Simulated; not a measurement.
# RuBi, LDA: a self-consistent calculation at fixed positions

Program: an electronic-structure code (development build), plane waves with its own PAW datasets. The cell is a known structure type with other elements put in, at an estimated volume. It was generated, and needn't be a real material.

## Input

Lengths are in Å, energies in eV and positions fractional. Keys for the starting density, mixing and convergence are left out.

```yaml
crystal:
  lattice:
    - [0.0, 2.82876, 2.82876]
    - [2.82876, 0.0, 2.82876]
    - [2.82876, 2.82876, 0.0]
  atoms:
    - { symbol: Ru, position: [0.0, 0.0, 0.0] }
    - { symbol: Bi, position: [0.5, 0.5, 0.5] }
kpoints:
  mp_grid: { grid: [6, 6, 6], shift: [0.0, 0.0, 0.0] }
magnetization:
  spin_polarized: false
scf:
  occupations: { method: fermi_dirac }
  lower_state_search: "off"
hamiltonian:
  pseudopotentials: { kind: paw }
  xc: lda
basis:
  ecutwfc: 420
```

## Result

- Free energy: -17842.4416 eV per cell, -8921.2208 eV per atom (its zero depends on the PAW datasets)
- Energy extrapolated to zero smearing: -17842.3971 eV per cell
- Valence electrons: 31
- k-points at the start of the run: 16
- Spin: not polarised

Electrons near each atom are the smooth valence density's integral over a sphere (radii in Å: Ru 1.40, Bi 1.40). The spheres may overlap, only waves up to 11 Å⁻¹ are summed, and the values aren't ionic charges.

| Atom | Electrons |
|---|---|
| Ru 1 | 15.02 |
| Bi 2 | 12.93 |

Long-wave Fourier components of the smooth valence density, as its integral over the cell times exp(-iG·r), in electrons:

| h k l | d, Å | Re | Im |
|---|---|---|---|
| 0 0 1 | 3.266 | 1.83 | 0.00 |
| 0 1 0 | 3.266 | 1.83 | 0.00 |
| 1 0 0 | 3.266 | 1.83 | 0.00 |
| 1 1 1 | 3.266 | 1.83 | 0.00 |
| 0 1 1 | 2.829 | 16.5 | 0.00 |
| 1 0 1 | 2.829 | 16.5 | 0.00 |
| 1 1 0 | 2.829 | 16.5 | 0.00 |
| 0 1 -1 | 2.000 | 10.2 | 0.00 |
| 1 0 -1 | 2.000 | 10.2 | 0.00 |
| 1 1 2 | 2.000 | 10.2 | 0.00 |
| 1 2 1 | 2.000 | 10.2 | 0.00 |
| 1 -1 0 | 2.000 | 10.2 | 0.00 |
| 2 1 1 | 2.000 | 10.2 | 0.00 |
| 0 1 2 | 1.706 | 1.17 | 0.00 |

This state isn't known to be the ground state.
